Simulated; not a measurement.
# Pt3CeAlBe, r2SCAN: a self-consistent calculation at fixed positions

Program: an electronic-structure code (development build), plane waves with its own PAW datasets. The cell is a crystal's, with a point defect. It was generated, and needn't be a real material.

## Input

Lengths are in Å, energies in eV and positions fractional. Keys for the starting density, mixing and convergence are left out.

```yaml
crystal:
  lattice:
    - [5.470215, -0.113885, -0.043565]
    - [-2.833735, 4.866174, 0.057475]
    - [-0.030826, 0.029162, 3.954669]
  atoms:
    - { symbol: Pt, position: [0.498944, 0.014687, 0.486738] }
    - { symbol: Pt, position: [0.482035, 0.498665, 0.498073] }
    - { symbol: Pt, position: [0.003333, 0.497246, 0.520364] }
    - { symbol: Ce, position: [0.991614, 0.000121, 0.026247] }
    - { symbol: Al, position: [0.352526, 0.686529, 0.039212] }
    - { symbol: Be, position: [0.674242, 0.341542, 0.001013] }
kpoints:
  mp_grid: { grid: [4, 4, 5], shift: [0.0, 0.5, 0.5] }
magnetization:
  spin_polarized: false
scf:
  occupations: { method: fermi_dirac }
  lower_state_search: standard
hamiltonian:
  pseudopotentials: { kind: paw }
  xc: r2scan
basis:
  ecutwfc: 500
```

## Result

- Free energy: -44839.2077 eV per cell, -7473.2013 eV per atom (its zero depends on the PAW datasets)
- Energy extrapolated to zero smearing: -44839.0829 eV per cell
- Valence electrons: 71
- k-points at the start of the run: 40
- Spin: not polarised

Electrons near each atom are the smooth valence density's integral over a sphere (radii in Å: Pt 1.40, Ce 1.40, Al 1.40, Be 1.31). The spheres may overlap, only waves up to 11 Å⁻¹ are summed, and the values aren't ionic charges.

| Atom | Electrons |
|---|---|
| Pt 1 | 17.17 |
| Pt 2 | 17.17 |
| Pt 3 | 17.18 |
| Ce 4 | 9.21 |
| Al 5 | 2.72 |
| Be 6 | 1.88 |

Long-wave Fourier components of the smooth valence density, as its integral over the cell times exp(-iG·r), in electrons:

| h k l | d, Å | Re | Im |
|---|---|---|---|
| 1 -1 0 | 4.838 | -8.23 | 1.41 |
| 0 1 0 | 4.806 | -8.13 | -1.28 |
| 1 0 0 | 4.670 | -8.19 | -1.81 |
| 0 0 1 | 3.954 | -31.3 | -1.00 |
| 1 -1 -1 | 3.093 | 15.1 | 1.06 |
| 0 1 1 | 3.075 | 15.3 | -1.64 |
| 0 1 -1 | 3.032 | 14.9 | 4.17 |
| 1 -1 1 | 3.031 | 14.8 | -1.60 |
| 1 0 -1 | 3.027 | 14.9 | 0.05 |
| 1 0 1 | 3.009 | 14.7 | 3.70 |
| 1 -2 0 | 2.815 | -5.37 | -3.21 |
| 2 -1 0 | 2.733 | -5.41 | -0.20 |
| 1 1 0 | 2.716 | -5.62 | 2.11 |
| 2 -2 0 | 2.419 | 27.8 | 3.21 |

This state isn't known to be the ground state.
